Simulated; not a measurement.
# F6NaTi, a composed functional: a self-consistent calculation at fixed positions

Program: an electronic-structure code (development build), plane waves with its own PAW datasets. The cell is a known structure type with other elements put in, at an estimated volume. It was generated, and needn't be a real material.

## Input

Lengths are in Å, energies in eV and positions fractional. Keys for the starting density, mixing and convergence are left out.

```yaml
crystal:
  lattice:
    - [5.35573091, 0.0, 0.0]
    - [-2.67786545, 4.63820251, 0.0]
    - [-2.67786545, 1.54606717, 4.72623235]
  atoms:
    - { symbol: F, position: [0.385, 0.96, 0.21] }
    - { symbol: F, position: [0.04, 0.215, 0.21] }
    - { symbol: F, position: [0.785, 0.615, 0.21] }
    - { symbol: F, position: [0.615, 0.04, 0.79] }
    - { symbol: F, position: [0.96, 0.785, 0.79] }
    - { symbol: F, position: [0.215, 0.385, 0.79] }
    - { symbol: Na, position: [0.0, 0.0, 0.0] }
    - { symbol: Ti, position: [0.5, 0.5, 0.5] }
kpoints:
  mp_grid: { grid: [4, 4, 4], shift: [0.0, 0.0, 0.5] }
magnetization:
  spin_polarized: false
scf:
  occupations: { method: gaussian, width: 0.0292 }
  lower_state_search: "off"
hamiltonian:
  pseudopotentials: { kind: paw }
  xc: { exchange: r2scan, correlation: pbe }
basis:
  ecutwfc: 500
```

## Result

- Free energy: -8846.0105 eV per cell, -1105.7513 eV per atom (its zero depends on the PAW datasets)
- Energy extrapolated to zero smearing: -8846.0043 eV per cell
- Valence electrons: 63
- k-points at the start of the run: 12
- Spin: not polarised

Electrons near each atom are the smooth valence density's integral over a sphere (radii in Å: F 0.96, Na 1.40, Ti 1.40). The spheres may overlap, only waves up to 11 Å⁻¹ are summed, and the values aren't ionic charges.

| Atom | Electrons |
|---|---|
| F 1 | 6.58 |
| F 2 | 6.58 |
| F 3 | 6.58 |
| F 4 | 6.58 |
| F 5 | 6.58 |
| F 6 | 6.58 |
| Na 7 | 10.30 |
| Ti 8 | 9.74 |

Long-wave Fourier components of the smooth valence density, as its integral over the cell times exp(-iG·r), in electrons:

| h k l | d, Å | Re | Im |
|---|---|---|---|
| 0 0 1 | 4.726 | 8.40 | 0.00 |
| 1 0 0 | 4.408 | 4.53 | 0.00 |
| 0 1 0 | 4.408 | 4.53 | 0.00 |
| 1 -1 -1 | 4.408 | 4.53 | 0.00 |
| 0 1 1 | 3.881 | 15.9 | 0.00 |
| 1 0 -1 | 3.881 | 15.9 | 0.00 |
| 1 -1 0 | 3.881 | 15.9 | 0.00 |
| 0 1 -1 | 2.816 | 14.9 | 0.00 |
| 1 0 1 | 2.816 | 14.9 | 0.00 |
| 1 -1 -2 | 2.816 | 14.9 | 0.00 |
| 1 1 0 | 2.678 | -1.55 | 0.00 |
| 1 -2 -1 | 2.678 | -1.55 | 0.00 |
| 2 -1 -1 | 2.678 | -1.55 | 0.00 |
| 0 1 2 | 2.419 | -3.71 | 0.00 |

This state isn't known to be the ground state.
